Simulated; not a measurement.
# Hf2B2Te2, r2SCAN: a self-consistent calculation at fixed positions

Program: an electronic-structure code (development build), plane waves with its own PAW datasets. The cell is a known structure type with other elements put in, at an estimated volume. It was generated, and needn't be a real material.

## Input

Lengths are in Å, energies in eV and positions fractional. Keys for the starting density, mixing and convergence are left out.

```yaml
crystal:
  lattice:
    - [3.550873, 0.0, 0.0]
    - [0.0, 3.550873, 0.0]
    - [0.0, 0.0, 9.414167]
  atoms:
    - { symbol: Hf, position: [0.0, 0.5, 0.217] }
    - { symbol: Hf, position: [0.5, 0.0, 0.783] }
    - { symbol: B, position: [0.0, 0.0, 0.0] }
    - { symbol: B, position: [0.5, 0.5, 0.0] }
    - { symbol: Te, position: [0.0, 0.5, 0.645] }
    - { symbol: Te, position: [0.5, 0.0, 0.355] }
kpoints:
  mp_grid: { grid: [5, 5, 2], shift: [0.0, 0.0, 0.0] }
magnetization:
  spin_polarized: false
scf:
  occupations: { method: fermi_dirac, width: 0.0359 }
  lower_state_search: "off"
hamiltonian:
  pseudopotentials: { kind: paw }
  xc: r2scan
basis:
  ecutwfc: 500
```

## Result

- Free energy: -45768.5327 eV per cell, -7628.0888 eV per atom (its zero depends on the PAW datasets)
- Energy extrapolated to zero smearing: -45768.5280 eV per cell
- Valence electrons: 90
- k-points at the start of the run: 12
- Spin: not polarised

Electrons near each atom are the smooth valence density's integral over a sphere (radii in Å: Hf 1.40, B 1.15, Te 1.40). The spheres may overlap, only waves up to 11 Å⁻¹ are summed, and the values aren't ionic charges.

| Atom | Electrons |
|---|---|
| Hf 1 | 23.95 |
| Hf 2 | 23.95 |
| B 3 | 2.29 |
| B 4 | 2.29 |
| Te 5 | 14.38 |
| Te 6 | 14.38 |

Long-wave Fourier components of the smooth valence density, as its integral over the cell times exp(-iG·r), in electrons:

| h k l | d, Å | Re | Im |
|---|---|---|---|
| 0 0 1 | 9.414 | -2.63 | 0.00 |
| 0 0 2 | 4.707 | -41.4 | 0.00 |
| 0 1 1 | 3.322 | 0.00 | 19.8 |
| 0 1 -1 | 3.322 | 0.00 | -19.8 |
| 1 0 1 | 3.322 | 0.00 | -19.8 |
| 1 0 -1 | 3.322 | 0.00 | 19.8 |
| 0 0 3 | 3.138 | -0.35 | 0.00 |
| 0 1 2 | 2.835 | 0.00 | 30.8 |
| 0 1 -2 | 2.835 | 0.00 | -30.8 |
| 1 0 2 | 2.835 | 0.00 | -30.8 |
| 1 0 -2 | 2.835 | 0.00 | 30.8 |
| 1 1 0 | 2.511 | -44.2 | 0.00 |
| 1 -1 0 | 2.511 | -44.2 | 0.00 |
| 1 1 1 | 2.426 | 4.87 | 0.00 |

This state isn't known to be the ground state.
